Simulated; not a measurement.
# Mg2Br4, LDA: a self-consistent calculation at fixed positions

Program: an electronic-structure code (development build), plane waves with its own PAW datasets. The cell is strained, with displaced atoms. It was generated, and needn't be a real material.

## Input

Lengths are in Å, energies in eV and positions fractional. Keys for the starting density, mixing and convergence are left out.

```yaml
crystal:
  lattice:
    - [5.893359, 3.530545, -0.103675]
    - [-1.850343, 3.332901, -0.120754]
    - [0.014031, -0.220997, 6.362424]
  atoms:
    - { symbol: Mg, position: [0.989136, 0.949796, 0.015482] }
    - { symbol: Mg, position: [0.510419, 0.521568, 0.017224] }
    - { symbol: Br, position: [0.183112, 0.49781, 0.253047] }
    - { symbol: Br, position: [0.684257, 0.004027, 0.255594] }
    - { symbol: Br, position: [0.318824, 0.027201, 0.755942] }
    - { symbol: Br, position: [0.837117, 0.516084, 0.735934] }
kpoints:
  mp_grid: { grid: [3, 5, 3], shift: [0.0, 0.0, 0.0] }
magnetization:
  spin_polarized: false
scf:
  occupations: { method: gaussian, width: 0.0122 }
  lower_state_search: "off"
hamiltonian:
  pseudopotentials: { kind: paw }
  xc: lda
basis:
  ecutwfc: 420
```

## Result

- Free energy: -14587.0757 eV per cell, -2431.1793 eV per atom (its zero depends on the PAW datasets)
- Energy extrapolated to zero smearing: -14587.0757 eV per cell
- Valence electrons: 48
- k-points at the start of the run: 23
- Spin: not polarised

Electrons near each atom are the smooth valence density's integral over a sphere (radii in Å: Mg 1.40, Br 1.40). The spheres may overlap, only waves up to 11 Å⁻¹ are summed, and the values aren't ionic charges.

| Atom | Electrons |
|---|---|
| Mg 1 | 8.84 |
| Mg 2 | 8.78 |
| Br 3 | 6.07 |
| Br 4 | 6.10 |
| Br 5 | 6.04 |
| Br 6 | 6.06 |

Long-wave Fourier components of the smooth valence density, as its integral over the cell times exp(-iG·r), in electrons:

| h k l | d, Å | Re | Im |
|---|---|---|---|
| 1 0 0 | 6.864 | 0.65 | 0.84 |
| 0 0 1 | 6.351 | 17.0 | -1.74 |
| 1 0 -1 | 4.731 | -0.64 | -0.04 |
| 1 0 1 | 4.596 | 0.13 | 1.01 |
| 0 1 0 | 3.804 | -0.34 | 3.05 |
| 2 0 0 | 3.432 | 5.94 | 0.66 |
| 1 1 0 | 3.373 | 7.11 | 2.07 |
| 0 1 -1 | 3.357 | -0.35 | 3.13 |
| 1 -1 0 | 3.284 | 9.32 | -1.43 |
| 0 1 1 | 3.178 | 0.49 | 3.24 |
| 0 0 2 | 3.175 | 1.50 | -2.95 |
| 1 1 -1 | 3.068 | 3.11 | 3.77 |
| 2 0 -1 | 3.057 | 23.3 | 0.75 |
| 2 0 1 | 2.983 | 4.95 | -0.70 |

This state isn't known to be the ground state.
